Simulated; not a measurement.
# K2Sc2S2, PBE: a self-consistent calculation at fixed positions

Program: an electronic-structure code (development build), plane waves with its own PAW datasets. The cell is a known structure type with other elements put in, then strained and with its atoms displaced. It was generated, and needn't be a real material.

## Input

Lengths are in Å, energies in eV and positions fractional. Keys for the starting density, mixing and convergence are left out.

```yaml
crystal:
  lattice:
    - [2.789158, 4.808008, 0.051019]
    - [-2.681608, 4.745914, -0.030375]
    - [0.133675, 0.019575, 8.752119]
  atoms:
    - { symbol: K, position: [0.009893, 0.000778, 0.002741] }
    - { symbol: K, position: [0.003827, 0.003339, 0.505802] }
    - { symbol: Sc, position: [0.664288, 0.65394, 0.255839] }
    - { symbol: Sc, position: [0.346054, 0.318111, 0.746126] }
    - { symbol: S, position: [0.327565, 0.342538, 0.249877] }
    - { symbol: S, position: [0.671075, 0.662229, 0.748878] }
kpoints:
  mp_grid: { grid: [4, 4, 2], shift: [0.5, 0.5, 0.5] }
magnetization:
  spin_polarized: false
scf:
  occupations: { method: fermi_dirac }
  lower_state_search: "off"
hamiltonian:
  pseudopotentials: { kind: paw }
  xc: pbe
basis:
  ecutwfc: 420
```

## Result

- Free energy: -9151.2893 eV per cell, -1525.2149 eV per atom (its zero depends on the PAW datasets)
- Energy extrapolated to zero smearing: -9151.0644 eV per cell
- Valence electrons: 52
- k-points at the start of the run: 16
- Spin: not polarised

Electrons near each atom are the smooth valence density's integral over a sphere (radii in Å: K 1.40, Sc 1.40, S 1.32). The spheres may overlap, only waves up to 11 Å⁻¹ are summed, and the values aren't ionic charges.

| Atom | Electrons |
|---|---|
| K 1 | 7.81 |
| K 2 | 7.82 |
| Sc 3 | 9.22 |
| Sc 4 | 9.22 |
| S 5 | 5.05 |
| S 6 | 5.05 |

Long-wave Fourier components of the smooth valence density, as its integral over the cell times exp(-iG·r), in electrons:

| h k l | d, Å | Re | Im |
|---|---|---|---|
| 0 0 1 | 8.749 | -0.64 | 0.16 |
| 1 0 0 | 4.792 | 0.21 | -0.31 |
| 1 1 0 | 4.776 | 1.33 | -1.16 |
| 0 1 0 | 4.700 | 0.48 | -0.84 |
| 0 0 2 | 4.375 | -11.2 | -0.57 |
| 1 0 1 | 4.254 | 6.22 | -0.71 |
| 1 1 1 | 4.199 | -6.47 | -0.75 |
| 1 1 -1 | 4.185 | 6.91 | 0.72 |
| 0 1 -1 | 4.182 | -6.39 | -1.42 |
| 1 0 -1 | 4.154 | -5.63 | -0.01 |
| 0 1 1 | 4.100 | 6.84 | 1.43 |
| 1 0 2 | 3.277 | 20.2 | -1.30 |
| 0 1 -2 | 3.241 | 21.1 | 1.10 |
| 1 1 2 | 3.232 | 20.4 | -0.88 |

This state isn't known to be the ground state.
